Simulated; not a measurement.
# TlCl, r2SCAN: a self-consistent calculation at fixed positions

Program: an electronic-structure code (development build), plane waves with its own PAW datasets. The cell is a known structure type with other elements put in, at an estimated volume. It was generated, and needn't be a real material.

## Input

Lengths are in Å, energies in eV and positions fractional. Keys for the starting density, mixing and convergence are left out.

```yaml
crystal:
  lattice:
    - [3.926069, 0.0, 0.0]
    - [0.0, 3.926069, 0.0]
    - [0.0, 0.0, 3.926069]
  atoms:
    - { symbol: Tl, position: [0.0, 0.0, 0.0] }
    - { symbol: Cl, position: [0.5, 0.5, 0.5] }
kpoints:
  mp_grid: { grid: [5, 5, 5], shift: [0.0, 0.0, 0.0] }
magnetization:
  spin_polarized: false
scf:
  occupations: { method: methfessel_paxton, width: 0.2748 }
  lower_state_search: "off"
hamiltonian:
  pseudopotentials: { kind: paw }
  xc: r2scan
basis:
  ecutwfc: 500
```

## Result

- Free energy: -12544.4343 eV per cell, -6272.2171 eV per atom (its zero depends on the PAW datasets)
- Energy extrapolated to zero smearing: -12544.4343 eV per cell
- Valence electrons: 20
- k-points at the start of the run: 10
- Spin: not polarised

Electrons near each atom are the smooth valence density's integral over a sphere (radii in Å: Tl 1.40, Cl 1.28). The spheres may overlap, only waves up to 11 Å⁻¹ are summed, and the values aren't ionic charges.

| Atom | Electrons |
|---|---|
| Tl 1 | 11.10 |
| Cl 2 | 6.17 |

Long-wave Fourier components of the smooth valence density, as its integral over the cell times exp(-iG·r), in electrons:

| h k l | d, Å | Re | Im |
|---|---|---|---|
| 0 0 1 | 3.926 | 3.89 | 0.00 |
| 0 1 0 | 3.926 | 3.89 | 0.00 |
| 1 0 0 | 3.926 | 3.89 | 0.00 |
| 0 1 1 | 2.776 | 9.49 | 0.00 |
| 0 1 -1 | 2.776 | 9.49 | 0.00 |
| 1 0 1 | 2.776 | 9.49 | 0.00 |
| 1 0 -1 | 2.776 | 9.49 | 0.00 |
| 1 1 0 | 2.776 | 9.49 | 0.00 |
| 1 -1 0 | 2.776 | 9.49 | 0.00 |
| 1 1 1 | 2.267 | 2.88 | 0.00 |
| 1 1 -1 | 2.267 | 2.88 | 0.00 |
| 1 -1 1 | 2.267 | 2.88 | 0.00 |
| 1 -1 -1 | 2.267 | 2.88 | 0.00 |
| 0 0 2 | 1.963 | 4.98 | 0.00 |

This state isn't known to be the ground state.
